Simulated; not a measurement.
# Ge2Ru2Yb, PBE: a self-consistent calculation at fixed positions

Program: an electronic-structure code (development build), plane waves with its own PAW datasets. The cell matches entry 1538038 of the Crystallography Open Database, at 1.048 times its volume per atom.

## Input

Lengths are in Å, energies in eV and positions fractional. Keys for the starting density, mixing and convergence are left out.

```yaml
crystal:
  lattice:
    - [-2.13478326, 2.13478326, 4.95881251]
    - [2.13478326, -2.13478326, 4.95881251]
    - [2.13478326, 2.13478326, -4.95881251]
  atoms:
    - { symbol: Ge, position: [0.375, 0.375, 0.0] }
    - { symbol: Ge, position: [0.625, 0.625, 0.0] }
    - { symbol: Ru, position: [0.75, 0.25, 0.5] }
    - { symbol: Ru, position: [0.25, 0.75, 0.5] }
    - { symbol: Yb, position: [0.0, 0.0, 0.0] }
kpoints:
  mp_grid: { grid: [5, 5, 6], shift: [0.0, 0.0, 0.5] }
magnetization:
  spin_polarized: true
scf:
  occupations: { method: fermi_dirac, width: 0.0139 }
hamiltonian:
  pseudopotentials: { kind: paw }
  xc: pbe
basis:
  ecutwfc: 420
```

## Result

- Free energy: -34144.9372 eV per cell, -6828.9874 eV per atom (its zero depends on the PAW datasets)
- Energy extrapolated to zero smearing: -34144.9359 eV per cell
- Valence electrons: 84
- k-points at the start of the run: 45
- Spin: collinear, with every site's spin moment under 0.01 μB

Electrons near each atom are the smooth valence density's integral over a sphere (radii in Å: Ge 1.40, Ru 1.40, Yb 1.40). The spheres may overlap, only waves up to 11 Å⁻¹ are summed, and the values aren't ionic charges.

| Atom | Electrons |
|---|---|
| Ge 1 | 13.44 |
| Ge 2 | 13.44 |
| Ru 3 | 15.31 |
| Ru 4 | 15.31 |
| Yb 5 | 21.96 |

Long-wave Fourier components of the smooth valence density, as its integral over the cell times exp(-iG·r), in electrons:

| h k l | d, Å | Re | Im |
|---|---|---|---|
| 1 1 -1 | 4.959 | -6.07 | 0.00 |
| 0 1 0 | 3.922 | 3.17 | 0.00 |
| 0 1 -1 | 3.922 | 3.17 | 0.00 |
| 1 0 0 | 3.922 | 3.17 | 0.00 |
| 1 0 -1 | 3.922 | 3.17 | 0.00 |
| 0 0 1 | 3.019 | 16.4 | 0.00 |
| 1 -1 0 | 3.019 | 16.4 | 0.00 |
| 2 1 -2 | 2.614 | 27.6 | 0.00 |
| 1 2 -2 | 2.614 | 27.6 | 0.00 |
| 1 2 -1 | 2.614 | 27.6 | 0.00 |
| 2 1 -1 | 2.614 | 27.6 | 0.00 |
| 0 2 -1 | 2.579 | 31.4 | 0.00 |
| 1 1 0 | 2.579 | 31.4 | 0.00 |
| 1 1 -2 | 2.579 | 31.4 | 0.00 |

This state isn't known to be the ground state.
